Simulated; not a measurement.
# TbSnS4Li2, PBE: a self-consistent calculation at fixed positions

Program: an electronic-structure code (development build), plane waves with its own PAW datasets. The cell is a known structure type with other elements put in, at an estimated volume. It was generated, and needn't be a real material.

## Input

Lengths are in Å, energies in eV and positions fractional. Keys for the starting density, mixing and convergence are left out.

```yaml
crystal:
  lattice:
    - [-3.24903655, 3.24903655, 3.82058498]
    - [3.24903655, -3.24903655, 3.82058498]
    - [3.24903655, 3.24903655, -3.82058498]
  atoms:
    - { symbol: Tb, position: [0.0, 0.0, 0.0] }
    - { symbol: Sn, position: [0.5, 0.5, 0.0] }
    - { symbol: S, position: [0.46722, 0.46722, 0.60724] }
    - { symbol: S, position: [0.53278, 0.14002, 0.0] }
    - { symbol: S, position: [0.85998, 0.85998, 0.39276] }
    - { symbol: S, position: [0.14002, 0.53278, 0.0] }
    - { symbol: Li, position: [0.75, 0.25, 0.5] }
    - { symbol: Li, position: [0.25, 0.75, 0.5] }
kpoints:
  mp_grid: { grid: [4, 4, 4], shift: [0.5, 0.5, 0.5] }
magnetization:
  spin_polarized: true
scf:
  occupations: { method: fermi_dirac }
hamiltonian:
  pseudopotentials: { kind: paw }
  xc: pbe
basis:
  ecutwfc: 420
```

## Result

- Free energy: -19992.8636 eV per cell, -2499.1080 eV per atom (its zero depends on the PAW datasets)
- Energy extrapolated to zero smearing: -19992.7375 eV per cell
- Valence electrons: 63
- k-points at the start of the run: 32 (the crystal's symmetry wasn't imposed)
- Spin: collinear
- Total spin moment of the cell: about 5.4 μB

Electrons near each atom are the smooth valence density's integral over a sphere (radii in Å: Tb 1.40, Sn 1.40, S 1.32, Li 1.40). The spheres may overlap, only waves up to 11 Å⁻¹ are summed, and the values aren't ionic charges. The spin moments are the program's own, from other spheres that don't overlap.

| Atom | Electrons | Spin moment, μB |
|---|---|---|
| Tb 1 | 16.72 | 5.38 |
| Sn 2 | 13.09 | 0.00 |
| S 3 | 5.56 | -0.01 |
| S 4 | 5.56 | -0.01 |
| S 5 | 5.56 | -0.01 |
| S 6 | 5.56 | -0.01 |
| Li 7 | 2.88 | 0.00 |
| Li 8 | 2.88 | 0.00 |

Long-wave Fourier components of the smooth valence density, as its integral over the cell times exp(-iG·r), in electrons:

| h k l | d, Å | Re | Im |
|---|---|---|---|
| 0 1 -1 | 4.950 | 1.15 | 0.01 |
| 1 0 0 | 4.950 | 1.15 | 0.01 |
| 0 1 0 | 4.950 | 1.15 | 0.01 |
| 1 0 -1 | 4.950 | 1.15 | 0.01 |
| 0 0 1 | 4.595 | 22.8 | 0.00 |
| 1 -1 0 | 4.595 | 22.8 | 0.00 |
| 1 1 -1 | 3.821 | 12.0 | 0.01 |
| 1 -1 1 | 3.249 | 15.3 | 0.00 |
| 1 -1 -1 | 3.249 | 15.3 | 0.00 |
| 0 2 -1 | 2.938 | 22.6 | -8.22 |
| 1 1 0 | 2.938 | 22.6 | 8.24 |
| 1 1 -2 | 2.938 | 22.6 | 8.24 |
| 2 0 -1 | 2.938 | 22.6 | -8.22 |
| 0 1 1 | 2.716 | 4.57 | -4.57 |

This state isn't known to be the ground state. An open f shell has many self-consistent states, and a run often ends in a higher one.
